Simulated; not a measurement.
# P4La2, r2SCANh: a self-consistent calculation at fixed positions

Program: an electronic-structure code (development build), plane waves with its own PAW datasets. The cell is a known structure type with other elements put in, at an estimated volume. It was generated, and needn't be a real material.

## Input

Lengths are in Å, energies in eV and positions fractional. Keys for the starting density, mixing and convergence are left out.

```yaml
crystal:
  lattice:
    - [3.987211, 0.0, 0.0]
    - [0.0, 3.987211, 0.0]
    - [0.0, 0.0, 8.18417]
  atoms:
    - { symbol: P, position: [0.5, 0.0, 0.641] }
    - { symbol: P, position: [0.0, 0.5, 0.359] }
    - { symbol: La, position: [0.5, 0.0, 0.2827] }
    - { symbol: La, position: [0.0, 0.5, 0.7173] }
    - { symbol: P, position: [0.0, 0.0, 0.0] }
    - { symbol: P, position: [0.5, 0.5, 0.0] }
kpoints:
  mp_grid: { grid: [3, 3, 1], shift: [0, 0, 0] }
magnetization:
  spin_polarized: false
scf:
  occupations: { method: fermi_dirac }
hamiltonian:
  pseudopotentials: { kind: paw }
  xc: r2scanh
basis:
  ecutwfc: 500
```

## Result

The hybrid ran on the mesh above. Its free energy and density were then corrected to a 5×5×3 mesh, by adding the change that an r2SCAN run showed between the two meshes.

- Free energy: -15569.9630 eV per cell, -2594.9938 eV per atom (its zero depends on the PAW datasets)
- Valence electrons: 42
- k-points at the start of the run: 3
- Spin: not polarised

Electrons near each atom are the smooth valence density's integral over a sphere (radii in Å: P 1.39, La 1.40). The spheres may overlap, only waves up to 11 Å⁻¹ are summed, and the values aren't ionic charges.

| Atom | Electrons |
|---|---|
| P 1 | 4.48 |
| P 2 | 4.48 |
| La 3 | 8.31 |
| La 4 | 8.31 |
| P 5 | 4.25 |
| P 6 | 4.25 |

Long-wave Fourier components of the smooth valence density, as the integral over the cell of the density times exp(-iG·r), in electrons:

| h k l | d, Å | Re | Im |
|---|---|---|---|
| 0 0 1 | 8.184 | -0.72 | 0.00 |
| 0 0 2 | 4.092 | -6.79 | 0.00 |
| 0 1 1 | 3.584 | 0.00 | -6.34 |
| 0 1 -1 | 3.584 | 0.00 | 6.34 |
| 1 0 1 | 3.584 | 0.00 | 6.34 |
| 1 0 -1 | 3.584 | 0.00 | -6.34 |
| 0 1 2 | 2.856 | 0.00 | -0.24 |
| 0 1 -2 | 2.856 | 0.00 | 0.24 |
| 1 0 2 | 2.856 | 0.00 | 0.24 |
| 1 0 -2 | 2.856 | 0.00 | -0.24 |
| 1 1 0 | 2.819 | -7.08 | 0.00 |
| 1 -1 0 | 2.819 | -7.08 | 0.00 |
| 0 0 3 | 2.728 | 8.83 | 0.00 |
| 1 1 1 | 2.666 | 5.50 | 0.00 |

This state isn't known to be the ground state.
